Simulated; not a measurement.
# LaN2, HSE06: a self-consistent calculation at fixed positions

Program: an electronic-structure code (development build), plane waves with its own PAW datasets. The cell is a known structure type with other elements put in, then strained and with its atoms displaced. It was generated, and needn't be a real material.

## Input

Lengths are in Å, energies in eV and positions fractional. Keys for the starting density, mixing and convergence are left out.

```yaml
crystal:
  lattice:
    - [-0.005492, 3.504472, 0.041872]
    - [3.632706, -0.005492, 0.010436]
    - [1.80398, 1.710862, -3.258148]
  atoms:
    - { symbol: La, position: [0.010768, 0.997705, 0.008245] }
    - { symbol: "N", position: [0.407058, 0.41489, 0.193774] }
    - { symbol: "N", position: [0.606269, 0.559019, 0.771221] }
kpoints:
  mp_grid: { grid: [4, 3, 3], shift: [0, 0, 0] }
magnetization:
  spin_polarized: false
scf:
  occupations: { method: cold, width: 0.0102 }
hamiltonian:
  pseudopotentials: { kind: paw }
  xc: hse06
basis:
  ecutwfc: 420
```

## Result

The hybrid ran on the mesh above. Its free energy and density were then corrected to a 6×6×6 mesh, by adding the change that a PBE run showed between the two meshes.

- Free energy: -7023.9575 eV per cell, -2341.3192 eV per atom (its zero depends on the PAW datasets)
- Valence electrons: 21
- k-points at the start of the run: 19
- Spin: not polarised

Electrons near each atom are the smooth valence density's integral over a sphere (radii in Å: La 1.40, N 1.02). The spheres may overlap, only waves up to 11 Å⁻¹ are summed, and the values aren't ionic charges.

| Atom | Electrons |
|---|---|
| La 1 | 8.30 |
| N 2 | 5.10 |
| N 3 | 5.10 |

Long-wave Fourier components of the smooth valence density, as its integral over the cell times exp(-iG·r), in electrons:

| h k l | d, Å | Re | Im |
|---|---|---|---|
| 0 0 1 | 3.284 | 6.07 | -0.08 |
| 0 1 0 | 3.187 | -1.86 | -0.47 |
| 0 1 1 | 3.171 | 0.05 | -1.02 |
| 1 0 0 | 3.122 | -1.32 | -0.06 |
| 1 0 1 | 3.061 | -1.04 | -0.85 |
| 1 -1 0 | 2.526 | 8.40 | -0.93 |
| 1 1 1 | 2.518 | 8.23 | 0.53 |
| 1 1 0 | 2.019 | 3.40 | 0.00 |
| 1 -1 -1 | 2.015 | 1.60 | -0.08 |
| 1 -1 1 | 1.990 | 3.00 | -0.21 |
| 1 1 2 | 1.978 | 1.18 | -0.25 |
| 0 1 -1 | 1.880 | 1.96 | 0.03 |
| 1 0 -1 | 1.877 | 2.59 | -0.26 |
| 0 1 2 | 1.870 | 3.35 | 0.64 |

This state isn't known to be the ground state.
